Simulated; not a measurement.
# As16Sr12, a composed functional: a self-consistent calculation at fixed positions

Program: an electronic-structure code (development build), plane waves with its own PAW datasets. The cell is strained, with displaced atoms. It was generated, and needn't be a real material.

## Input

Lengths are in Å, energies in eV and positions fractional. Keys for the starting density, mixing and convergence are left out.

```yaml
crystal:
  lattice:
    - [-7.503045, -0.094183, -2.953951]
    - [-7.535967, 0.079543, 8.943688]
    - [0.052952, 9.085274, 3.104559]
  atoms:
    - { symbol: As, position: [0.016252, 0.846145, 0.968692] }
    - { symbol: As, position: [0.519087, 0.332438, 3.7e-05] }
    - { symbol: As, position: [0.729045, 0.444863, 0.966008] }
    - { symbol: As, position: [0.270236, 0.910911, 0.988535] }
    - { symbol: As, position: [0.892594, 0.793453, 0.514191] }
    - { symbol: As, position: [0.391932, 0.289549, 0.487444] }
    - { symbol: As, position: [0.620798, 0.716682, 0.49344] }
    - { symbol: As, position: [0.130822, 0.196084, 0.494828] }
    - { symbol: As, position: [0.949919, 0.36577, 0.813494] }
    - { symbol: As, position: [0.427259, 0.864687, 0.861239] }
    - { symbol: As, position: [0.533393, 0.128533, 0.136283] }
    - { symbol: As, position: [0.072431, 0.625709, 0.134341] }
    - { symbol: As, position: [0.592482, 0.572696, 0.358359] }
    - { symbol: As, position: [0.111286, 0.066787, 0.35786] }
    - { symbol: As, position: [0.671052, 0.169914, 0.65686] }
    - { symbol: As, position: [0.142689, 0.665349, 0.640322] }
    - { symbol: Sr, position: [0.841044, 0.105965, 0.001842] }
    - { symbol: Sr, position: [0.40454, 0.635957, 0.998967] }
    - { symbol: Sr, position: [0.001409, 0.501026, 0.496452] }
    - { symbol: Sr, position: [0.496902, 0.989707, 0.521222] }
    - { symbol: Sr, position: [0.677875, 0.837027, 0.186546] }
    - { symbol: Sr, position: [0.188353, 0.311414, 0.167211] }
    - { symbol: Sr, position: [0.851756, 0.662877, 0.815051] }
    - { symbol: Sr, position: [0.390451, 0.147262, 0.838017] }
    - { symbol: Sr, position: [0.518868, 0.471564, 0.668133] }
    - { symbol: Sr, position: [0.067017, 0.941537, 0.65151] }
    - { symbol: Sr, position: [0.73943, 0.25598, 0.340017] }
    - { symbol: Sr, position: [0.224365, 0.778472, 0.319817] }
kpoints:
  mp_grid: { grid: [3, 2, 2], shift: [0.0, 0.0, 0.0] }
magnetization:
  spin_polarized: false
scf:
  occupations: { method: fermi_dirac, width: 0.1052 }
  lower_state_search: "off"
hamiltonian:
  pseudopotentials: { kind: paw }
  xc: { exchange: r2scan, correlation: pbesol }
basis:
  ecutwfc: 500
```

## Result

- Free energy: -120693.0040 eV per cell, -4310.4644 eV per atom (its zero depends on the PAW datasets)
- Energy extrapolated to zero smearing: -120692.9912 eV per cell
- Valence electrons: 360
- k-points at the start of the run: 8
- Spin: not polarised

Electrons near each atom are the smooth valence density's integral over a sphere (radii in Å: As 1.40, Sr 1.40). The spheres may overlap, only waves up to 11 Å⁻¹ are summed, and the values aren't ionic charges.

| Atom | Electrons |
|---|---|
| As 1 | 14.22 |
| As 2 | 14.26 |
| As 3 | 14.15 |
| As 4 | 14.92 |
| As 5 | 14.55 |
| As 6 | 14.16 |
| As 7 | 14.22 |
| As 8 | 14.28 |
| As 9 | 14.02 |
| As 10 | 14.94 |
| As 11 | 14.31 |
| As 12 | 14.08 |
| As 13 | 14.15 |
| As 14 | 14.35 |
| As 15 | 14.20 |
| As 16 | 14.59 |
| Sr 17 | 8.05 |
| Sr 18 | 8.11 |
| Sr 19 | 8.02 |
| Sr 20 | 8.04 |
| Sr 21 | 8.01 |
| Sr 22 | 7.99 |
| Sr 23 | 8.04 |
| Sr 24 | 8.06 |
| Sr 25 | 8.05 |
| Sr 26 | 8.10 |
| Sr 27 | 8.03 |
| Sr 28 | 8.03 |

Long-wave Fourier components of the smooth valence density, as the integral over the cell of the density times exp(-iG·r), in electrons:

| h k l | d, Å | Re | Im |
|---|---|---|---|
| 0 1 0 | 10.529 | 5.42 | 5.97 |
| 0 0 1 | 9.038 | -3.76 | 9.51 |
| 0 1 1 | 8.248 | -1.37 | -1.29 |
| 1 1 0 | 7.511 | 8.90 | 0.77 |
| 1 0 0 | 7.430 | -7.69 | -4.59 |
| 1 0 -1 | 6.538 | -4.58 | -7.11 |
| 0 1 -1 | 5.995 | 4.54 | 4.58 |
| 1 1 -1 | 5.816 | 24.6 | -1.64 |
| 1 1 1 | 5.738 | 26.3 | 5.62 |
| 0 2 1 | 5.330 | -1.96 | 46.5 |
| 1 -1 -1 | 5.326 | -61.6 | 5.13 |
| 1 2 0 | 5.316 | 4.95 | 3.82 |
| 0 2 0 | 5.265 | -41.1 | -5.00 |
| 1 -1 0 | 5.231 | -7.44 | -54.4 |

This state isn't known to be the ground state.
